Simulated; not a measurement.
# SbSe4Na3, PBE: a self-consistent calculation at fixed positions

Program: an electronic-structure code (development build), plane waves with its own PAW datasets. The cell is a crystal's, with a point defect. It was generated, and needn't be a real material.

## Input

Lengths are in Å, energies in eV and positions fractional. Keys for the starting density, mixing and convergence are left out.

```yaml
crystal:
  lattice:
    - [-3.654583, 3.639159, 3.652865]
    - [3.772192, -3.659796, 3.79111]
    - [3.66581, 3.671023, -3.673502]
  atoms:
    - { symbol: Sb, position: [0.986299, 0.988311, 0.963943] }
    - { symbol: Se, position: [0.415097, 0.442224, 0.395225] }
    - { symbol: Se, position: [0.631947, 0.970756, 0.983245] }
    - { symbol: Na, position: [0.964239, 0.987092, 0.571955] }
    - { symbol: Se, position: [0.00408, 0.616217, 0.989885] }
    - { symbol: Na, position: [0.988804, 0.530447, 0.47715] }
    - { symbol: Se, position: [0.502761, 0.981657, 0.460687] }
    - { symbol: Na, position: [0.484871, 0.516092, 0.043607] }
kpoints:
  mp_grid: { grid: [4, 4, 4], shift: [0.0, 0.5, 0.5] }
magnetization:
  spin_polarized: false
scf:
  occupations: { method: fermi_dirac, width: 0.0603 }
  lower_state_search: "off"
hamiltonian:
  pseudopotentials: { kind: paw }
  xc: pbe
basis:
  ecutwfc: 420
```

## Result

- Free energy: -32821.0797 eV per cell, -4102.6350 eV per atom (its zero depends on the PAW datasets)
- Energy extrapolated to zero smearing: -32821.0589 eV per cell
- Valence electrons: 106
- k-points at the start of the run: 32
- Spin: not polarised

Electrons near each atom are the smooth valence density's integral over a sphere (radii in Å: Sb 1.40, Se 1.40, Na 1.40). The spheres may overlap, only waves up to 11 Å⁻¹ are summed, and the values aren't ionic charges.

| Atom | Electrons |
|---|---|
| Sb 1 | 13.36 |
| Se 2 | 14.86 |
| Se 3 | 15.16 |
| Na 4 | 8.48 |
| Se 5 | 14.95 |
| Na 6 | 8.20 |
| Se 7 | 14.74 |
| Na 8 | 8.33 |

Long-wave Fourier components of the smooth valence density, as the integral over the cell of the density times exp(-iG·r), in electrons:

| h k l | d, Å | Re | Im |
|---|---|---|---|
| 0 1 0 | 5.345 | 8.66 | 12.4 |
| 0 1 -1 | 5.229 | 8.67 | -0.98 |
| 0 0 1 | 5.221 | 7.84 | -6.69 |
| 1 -1 0 | 5.204 | 1.94 | 7.82 |
| 1 0 0 | 5.200 | -1.78 | 5.75 |
| 1 0 -1 | 5.178 | 23.8 | -4.34 |
| 1 1 -1 | 3.720 | 1.65 | 6.95 |
| 1 -1 -1 | 3.718 | 2.90 | 2.78 |
| 1 -1 1 | 3.655 | 4.50 | 0.38 |
| 0 2 -1 | 3.065 | -6.65 | -9.68 |
| 0 1 1 | 3.060 | 0.06 | 22.9 |
| 1 -2 0 | 3.059 | -8.60 | 26.9 |
| 1 1 0 | 3.056 | -5.41 | 26.0 |
| 1 -2 1 | 3.019 | 6.94 | 25.7 |

This state isn't known to be the ground state.
